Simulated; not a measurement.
# Mo2Ta2N2, HSE06: a self-consistent calculation at fixed positions

Program: an electronic-structure code (development build), plane waves with its own PAW datasets. The cell is strained, with displaced atoms. It was generated, and needn't be a real material.

## Input

Lengths are in Å, energies in eV and positions fractional. Keys for the starting density, mixing and convergence are left out.

```yaml
crystal:
  lattice:
    - [3.07034, -7.1e-05, 0.011019]
    - [-7.1e-05, 3.050262, -0.017047]
    - [0.027896, -0.043156, 7.783443]
  atoms:
    - { symbol: Mo, position: [0.983418, 0.48092, 0.893892], spin: 2.0 }
    - { symbol: Mo, position: [0.493906, 0.992094, 0.097571], spin: 2.0 }
    - { symbol: Ta, position: [0.993731, 0.517376, 0.339007] }
    - { symbol: Ta, position: [0.500444, 0.99567, 0.65613] }
    - { symbol: "N", position: [0.998696, 0.499121, 0.613354] }
    - { symbol: "N", position: [0.500957, 0.002838, 0.375951] }
kpoints:
  mp_grid: { grid: [4, 4, 1], shift: [0, 0, 0] }
magnetization:
  spin_polarized: true
scf:
  occupations: { method: fermi_dirac }
hamiltonian:
  pseudopotentials: { kind: paw }
  xc: hse06
basis:
  ecutwfc: 420
```

## Result

The hybrid ran on the mesh above. Its free energy and density were then corrected to a 6×6×3 mesh, by adding the change that a PBE run showed between the two meshes.

- Free energy: -30554.0021 eV per cell, -5092.3337 eV per atom (its zero depends on the PAW datasets)
- Valence electrons: 64
- k-points at the start of the run: 10
- Spin: collinear, with every site's spin moment under 0.01 μB

Electrons near each atom are the smooth valence density's integral over a sphere (radii in Å: Mo 1.40, Ta 1.40, N 1.02). The spheres may overlap, only waves up to 11 Å⁻¹ are summed, and the values aren't ionic charges.

| Atom | Electrons |
|---|---|
| Mo 1 | 12.99 |
| Mo 2 | 12.98 |
| Ta 3 | 11.59 |
| Ta 4 | 11.56 |
| N 5 | 5.19 |
| N 6 | 5.19 |

Long-wave Fourier components of the smooth valence density, as its integral over the cell times exp(-iG·r), in electrons:

| h k l | d, Å | Re | Im |
|---|---|---|---|
| 0 0 1 | 7.783 | 0.99 | 0.12 |
| 0 0 2 | 3.892 | -0.71 | 0.14 |
| 1 0 0 | 3.070 | -0.04 | 0.86 |
| 0 1 0 | 3.050 | 0.08 | 0.28 |
| 1 0 1 | 2.863 | -0.70 | 2.92 |
| 0 1 -1 | 2.851 | -0.93 | 1.95 |
| 1 0 -1 | 2.849 | 0.20 | -2.52 |
| 0 1 1 | 2.829 | 1.39 | -3.51 |
| 0 0 3 | 2.594 | 9.65 | 0.48 |
| 1 0 2 | 2.419 | -1.47 | 14.5 |
| 0 1 -2 | 2.414 | -0.15 | 14.0 |
| 1 0 -2 | 2.402 | 0.46 | -14.3 |
| 0 1 2 | 2.388 | 1.11 | -14.5 |
| 1 1 0 | 2.164 | -22.4 | -1.31 |

This state isn't known to be the ground state.
